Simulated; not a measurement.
# PbSiSe3, PBE: a self-consistent calculation at fixed positions

Program: an electronic-structure code (development build), plane waves with its own PAW datasets. The cell is a known structure type with other elements put in, then strained and with its atoms displaced. It was generated, and needn't be a real material.

## Input

Lengths are in Å, energies in eV and positions fractional. Keys for the starting density, mixing and convergence are left out.

```yaml
crystal:
  lattice:
    - [3.508391, 6.032699, 0.035318]
    - [-3.461041, 6.005362, -0.020845]
    - [0.056633, 0.008426, 7.122823]
  atoms:
    - { symbol: Pb, position: [0.3139, 0.337614, 0.536927] }
    - { symbol: Si, position: [0.966205, 0.040377, 0.342251] }
    - { symbol: Se, position: [0.033936, 0.64237, 0.20051] }
    - { symbol: Se, position: [0.39867, 0.999866, 0.199086] }
    - { symbol: Se, position: [0.667872, 0.334823, 0.229683] }
kpoints:
  mp_grid: { grid: [3, 3, 3], shift: [0.0, 0.0, 0.5] }
magnetization:
  spin_polarized: false
scf:
  occupations: { method: fermi_dirac }
  lower_state_search: "off"
hamiltonian:
  pseudopotentials: { kind: paw }
  xc: pbe
basis:
  ecutwfc: 420
```

## Result

- Free energy: -28947.0353 eV per cell, -5789.4071 eV per atom (its zero depends on the PAW datasets)
- Energy extrapolated to zero smearing: -28946.9395 eV per cell
- Valence electrons: 66
- k-points at the start of the run: 14
- Spin: not polarised

Electrons near each atom are the smooth valence density's integral over a sphere (radii in Å: Pb 1.40, Si 1.40, Se 1.40). The spheres may overlap, only waves up to 11 Å⁻¹ are summed, and the values aren't ionic charges.

| Atom | Electrons |
|---|---|
| Pb 1 | 11.75 |
| Si 2 | 2.94 |
| Se 3 | 14.66 |
| Se 4 | 14.61 |
| Se 5 | 14.90 |

Long-wave Fourier components of the smooth valence density, as its integral over the cell times exp(-iG·r), in electrons:

| h k l | d, Å | Re | Im |
|---|---|---|---|
| 0 0 1 | 7.122 | -2.32 | -42.9 |
| 1 0 0 | 6.051 | -6.37 | -9.08 |
| 1 1 0 | 6.019 | -7.52 | 13.2 |
| 0 1 0 | 6.011 | -5.19 | -11.5 |
| 1 0 1 | 4.646 | 6.35 | 8.61 |
| 0 1 -1 | 4.622 | 4.81 | 11.4 |
| 1 1 1 | 4.602 | 2.73 | -7.38 |
| 1 1 -1 | 4.592 | -0.55 | -6.40 |
| 1 0 -1 | 4.578 | -1.27 | 5.33 |
| 0 1 1 | 4.565 | 4.83 | 9.48 |
| 0 0 2 | 3.561 | -23.7 | -19.3 |
| 2 1 0 | 3.489 | 4.69 | 35.3 |
| 1 -1 0 | 3.484 | -15.0 | -22.9 |
| 1 2 0 | 3.466 | -10.7 | -27.7 |

This state isn't known to be the ground state.
